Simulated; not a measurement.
# SrMn2O3F3Zr, a composed functional: a self-consistent calculation at fixed positions

Program: an electronic-structure code (development build), plane waves with its own PAW datasets. The cell is a stack of two films. It was generated, and needn't be a real material.

## Input

Lengths are in Å, energies in eV and positions fractional. Keys for the starting density, mixing and convergence are left out.

```yaml
crystal:
  lattice:
    - [3.843158, -2.2e-05, 5.1e-05]
    - [2.2e-05, -3.843368, 0.000177]
    - [0.000108, -0.000372, 8.100883]
  atoms:
    - { symbol: Sr, position: [0.235998, 0.480015, 0.354873] }
    - { symbol: Mn, position: [0.717556, 0.992288, 0.115336] }
    - { symbol: O, position: [0.721952, 0.998833, 0.357187] }
    - { symbol: O, position: [0.720074, 0.516271, 0.116294] }
    - { symbol: O, position: [0.222536, 0.984111, 0.126908] }
    - { symbol: F, position: [0.40117, 0.207273, 0.618918] }
    - { symbol: F, position: [0.89697, 0.241686, 0.874535] }
    - { symbol: F, position: [0.391549, 0.705118, 0.881352] }
    - { symbol: Zr, position: [0.870022, 0.751777, 0.62924] }
    - { symbol: Mn, position: [0.373867, 0.263259, 0.881135] }
kpoints:
  mp_grid: { grid: [5, 5, 3], shift: [0.5, 0.5, 0.0] }
magnetization:
  spin_polarized: false
scf:
  occupations: { method: fermi_dirac }
  lower_state_search: "off"
hamiltonian:
  pseudopotentials: { kind: paw }
  xc:
    exchange: { pbe: { weight: 1.0, kappa: 1.119, mu: 0.2213 } }
    correlation: pbesol
basis:
  ecutwfc: 420
```

## Result

- Free energy: -19705.6807 eV per cell, -1970.5681 eV per atom (its zero depends on the PAW datasets)
- Energy extrapolated to zero smearing: -19705.4817 eV per cell
- Valence electrons: 91
- k-points at the start of the run: 38
- Spin: not polarised

Electrons near each atom are the smooth valence density's integral over a sphere (radii in Å: Sr 1.40, Mn 1.40, O 0.95, F 0.96, Zr 1.40). The spheres may overlap, only waves up to 11 Å⁻¹ are summed, and the values aren't ionic charges.

| Atom | Electrons |
|---|---|
| Sr 1 | 8.17 |
| Mn 2 | 15.51 |
| O 3 | 5.60 |
| O 4 | 5.67 |
| O 5 | 5.67 |
| F 6 | 6.69 |
| F 7 | 6.79 |
| F 8 | 6.83 |
| Zr 9 | 9.86 |
| Mn 10 | 15.61 |

Long-wave Fourier components of the smooth valence density, as its integral over the cell times exp(-iG·r), in electrons:

| h k l | d, Å | Re | Im |
|---|---|---|---|
| 0 0 1 | 8.101 | 17.8 | 2.32 |
| 0 0 2 | 4.050 | 0.69 | -0.87 |
| 0 1 0 | 3.843 | 10.2 | -9.38 |
| 1 0 0 | 3.843 | -10.8 | 3.83 |
| 0 1 1 | 3.473 | 12.8 | -14.8 |
| 1 0 1 | 3.472 | 3.42 | -1.56 |
| 0 1 -1 | 3.472 | -1.79 | 0.20 |
| 1 0 -1 | 3.472 | -17.7 | 4.83 |
| 0 1 2 | 2.788 | 12.9 | -13.8 |
| 1 0 2 | 2.788 | 16.0 | -4.09 |
| 1 0 -2 | 2.788 | -19.2 | 5.23 |
| 0 1 -2 | 2.788 | -11.8 | 12.4 |
| 1 1 0 | 2.718 | -9.16 | 16.7 |
| 1 -1 0 | 2.718 | 7.63 | 4.04 |

This state isn't known to be the ground state.
